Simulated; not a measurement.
# FeS, r2SCAN with spin-orbit coupling: a self-consistent calculation at fixed positions

Program: an electronic-structure code (development build), plane waves with its own PAW datasets. The cell is a known structure type with other elements put in, at an estimated volume. It was generated, and needn't be a real material.

## Input

Lengths are in Å, energies in eV and positions fractional. Keys for the starting density, mixing and convergence are left out.

```yaml
crystal:
  lattice:
    - [0.0, 2.49228, 2.49228]
    - [2.49228, 0.0, 2.49228]
    - [2.49228, 2.49228, 0.0]
  atoms:
    - { symbol: Fe, position: [0.0, 0.0, 0.0], spin: 4, spin_axis: [0.77005, 0.38569, -0.50819] }
    - { symbol: S, position: [0.5, 0.5, 0.5] }
kpoints:
  mp_grid: { grid: [6, 6, 6], shift: [0.0, 0.0, 0.0] }
magnetization:
  noncollinear: true
  spin_orbit: true
scf:
  occupations: { method: fermi_dirac }
hamiltonian:
  pseudopotentials: { kind: paw_fr }
  xc: r2scan
basis:
  ecutwfc: 500
```

## Result

- Free energy: -5390.7896 eV per cell, -2695.3948 eV per atom (its zero depends on the PAW datasets)
- Energy extrapolated to zero smearing: -5390.7634 eV per cell
- Valence electrons: 22
- k-points at the start of the run: 112
- Spin: spinor wavefunctions
- Total spin moment of the cell: about (3.0, 1.5, -2.0) μB

Electrons near each atom are the smooth valence density's integral over a sphere (radii in Å: Fe 1.40, S 1.32). The spheres may overlap, only waves up to 11 Å⁻¹ are summed, and the values aren't ionic charges. The spin moments are the program's own, under a smooth weight round each atom that overlaps its neighbours', so an atom can show some of a neighbour's spin and they needn't add up to the total.

| Atom | Electrons | Spin moment (x, y, z), μB |
|---|---|---|
| Fe 1 | 15.26 | 2.58, 1.29, -1.70 |
| S 2 | 5.56 | 0.22, 0.11, -0.15 |

Long-wave Fourier components of the smooth valence density, as the integral over the cell of the density times exp(-iG·r), in electrons:

| h k l | d, Å | Re | Im |
|---|---|---|---|
| 0 1 0 | 2.878 | 8.54 | 0.00 |
| 1 0 0 | 2.878 | 8.60 | 0.00 |
| 1 1 1 | 2.878 | 8.60 | 0.00 |
| 0 0 1 | 2.878 | 8.60 | 0.00 |
| 0 1 1 | 2.492 | 11.9 | 0.00 |
| 1 0 1 | 2.492 | 11.9 | 0.00 |
| 1 1 0 | 2.492 | 11.9 | 0.00 |
| 1 2 1 | 1.762 | 7.68 | 0.00 |
| 1 -1 0 | 1.762 | 7.68 | 0.00 |
| 2 1 1 | 1.762 | 7.83 | 0.00 |
| 0 1 -1 | 1.762 | 7.68 | 0.00 |
| 1 0 -1 | 1.762 | 7.83 | 0.00 |
| 1 1 2 | 1.762 | 7.83 | 0.00 |
| 0 2 1 | 1.503 | 6.04 | 0.00 |

This state isn't known to be the ground state.
